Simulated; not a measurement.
# C5NOH5, BLYP: a self-consistent calculation at fixed positions

Program: an electronic-structure code (development build), plane waves with its own PAW datasets. The system is an isolated atom, molecule or cluster in a periodic box.

## Input

Lengths are in Å, energies in eV and positions fractional. Keys for the starting density, mixing and convergence are left out.

```yaml
crystal:
  lattice:
    - [16.724557, 0.0, 0.0]
    - [0.0, 15.142606, 0.0]
    - [0.0, 0.0, 15.271048]
  atoms:
    - { symbol: C, position: [0.508971063, 0.448525202, 0.529410789] }
    - { symbol: C, position: [0.582686015, 0.49589575, 0.559966125] }
    - { symbol: C, position: [0.596296545, 0.567097879, 0.530181882] }
    - { symbol: "N", position: [0.545306188, 0.614164586, 0.460867595] }
    - { symbol: C, position: [0.478519601, 0.564185203, 0.429276773] }
    - { symbol: C, position: [0.464714767, 0.488688621, 0.471623217] }
    - { symbol: O, position: [0.395930933, 0.426165751, 0.434856142] }
    - { symbol: H, position: [0.49922557, 0.385835414, 0.554259761] }
    - { symbol: H, position: [0.617828704, 0.463266157, 0.617409792] }
    - { symbol: H, position: [0.650660203, 0.610055792, 0.546238257] }
    - { symbol: H, position: [0.454139905, 0.592978512, 0.382590208] }
    - { symbol: H, position: [0.349339797, 0.482400568, 0.437660383] }
kpoints:
  mp_grid: { grid: [1, 1, 1], shift: [0.0, 0.0, 0.0] }
magnetization:
  spin_polarized: false
scf:
  occupations: { method: fermi_dirac }
  lower_state_search: "off"
hamiltonian:
  pseudopotentials: { kind: paw }
  xc: blyp
basis:
  ecutwfc: 420
```

## Result

- Free energy: -2288.3875 eV per cell, -190.6990 eV per atom (its zero depends on the PAW datasets)
- Energy extrapolated to zero smearing: -2288.3875 eV per cell
- Valence electrons: 36
- k-points at the start of the run: 1
- Spin: not polarised

Electrons near each atom are the smooth valence density's integral over a sphere (radii in Å: C 1.06, N 1.02, O 0.95, H 0.66). The spheres may overlap, only waves up to 11 Å⁻¹ are summed, and the values aren't ionic charges.

| Atom | Electrons |
|---|---|
| C 1 | 4.75 |
| C 2 | 4.89 |
| C 3 | 4.82 |
| N 4 | 5.01 |
| C 5 | 4.89 |
| C 6 | 4.83 |
| O 7 | 5.63 |
| H 8 | 0.94 |
| H 9 | 0.78 |
| H 10 | 0.81 |
| H 11 | 1.10 |
| H 12 | 0.70 |

Long-wave Fourier components of the smooth valence density, as its integral over the cell times exp(-iG·r), in electrons:

| h k l | d, Å | Re | Im |
|---|---|---|---|
| 1 0 0 | 16.725 | -31.6 | 1.17 |
| 0 0 1 | 15.271 | -33.1 | -2.91 |
| 0 1 0 | 15.143 | -31.8 | 2.28 |
| 1 0 1 | 11.277 | 25.4 | 1.51 |
| 1 0 -1 | 11.277 | 32.8 | -3.92 |
| 1 1 0 | 11.225 | 24.3 | -3.12 |
| 1 -1 0 | 11.225 | 31.4 | 1.37 |
| 0 1 1 | 10.753 | 30.0 | 0.14 |
| 0 1 -1 | 10.753 | 28.6 | -4.44 |
| 1 1 1 | 9.045 | -19.9 | 1.43 |
| 1 1 -1 | 9.045 | -24.7 | 4.53 |
| 1 -1 1 | 9.045 | -24.7 | -3.93 |
| 1 -1 -1 | 9.045 | -33.4 | 1.55 |
| 2 0 0 | 8.362 | 20.6 | -1.95 |

This state isn't known to be the ground state.
